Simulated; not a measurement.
# PdS2Cr, PBE: a self-consistent calculation at fixed positions

Program: an electronic-structure code (development build), plane waves with its own PAW datasets. The cell is a known structure type with other elements put in, then strained and with its atoms displaced. It was generated, and needn't be a real material.

## Input

Lengths are in Å, energies in eV and positions fractional. Keys for the starting density, mixing and convergence are left out.

```yaml
crystal:
  lattice:
    - [1.706931, 3.056753, 0.056281]
    - [-1.748821, 3.080939, 0.013704]
    - [0.097481, -1.966639, 6.465382]
  atoms:
    - { symbol: Pd, position: [0.092794, 0.99162, 0.993255], spin: 1, spin_axis: [1.0, 0.0, 0.0] }
    - { symbol: S, position: [0.203524, 0.055762, 0.416759] }
    - { symbol: S, position: [0.271876, 0.255985, 0.746542] }
    - { symbol: Cr, position: [0.843639, 0.877144, 0.550427], spin: 3, spin_axis: [-0.5, 0.86602, 0.0] }
kpoints:
  mp_grid: { grid: [6, 6, 3], shift: [0.0, 0.0, 0.0] }
magnetization:
  noncollinear: true
  spin_orbit: false
scf:
  occupations: { method: fermi_dirac }
hamiltonian:
  pseudopotentials: { kind: paw }
  xc: pbe
basis:
  ecutwfc: 420
```

## Result

- Free energy: -12153.7966 eV per cell, -3038.4491 eV per atom (its zero depends on the PAW datasets)
- Energy extrapolated to zero smearing: -12153.7417 eV per cell
- Valence electrons: 44
- k-points at the start of the run: 56
- Spin: spinor wavefunctions
- Total spin moment of the cell: about (-0.9, 1.6, 0.0) μB

Electrons near each atom are the smooth valence density's integral over a sphere (radii in Å: Pd 1.40, S 1.32, Cr 1.40). The spheres may overlap, only waves up to 11 Å⁻¹ are summed, and the values aren't ionic charges. The spin moments are the program's own, under a smooth weight round each atom that overlaps its neighbours', so an atom can show some of a neighbour's spin and they needn't add up to the total.

| Atom | Electrons | Spin moment (x, y, z), μB |
|---|---|---|
| Pd 1 | 17.11 | -0.03, 0.05, 0.00 |
| S 2 | 5.92 | -0.05, 0.09, 0.00 |
| S 3 | 5.69 | -0.01, 0.02, 0.00 |
| Cr 4 | 14.23 | -0.73, 1.32, 0.00 |

Long-wave Fourier components of the smooth valence density, as its integral over the cell times exp(-iG·r), in electrons:

| h k l | d, Å | Re | Im |
|---|---|---|---|
| 0 0 1 | 6.486 | -0.18 | 7.09 |
| 0 0 2 | 3.243 | 18.8 | -2.36 |
| 1 1 -1 | 3.019 | 16.3 | -9.93 |
| 0 1 0 | 2.988 | 20.7 | 3.77 |
| 1 0 0 | 2.972 | 15.2 | -3.49 |
| 1 1 0 | 2.946 | 5.59 | 1.26 |
| 0 1 -1 | 2.901 | 3.05 | -6.04 |
| 1 0 -1 | 2.833 | 4.85 | -12.6 |
| 1 0 1 | 2.588 | 2.62 | -9.34 |
| 1 1 -2 | 2.567 | 2.27 | -1.47 |
| 0 1 1 | 2.559 | 2.48 | -3.00 |
| 1 1 1 | 2.438 | 6.48 | -12.6 |
| 0 1 -2 | 2.402 | 11.3 | 7.51 |
| 1 0 -2 | 2.334 | 6.07 | 2.35 |

This state isn't known to be the ground state.
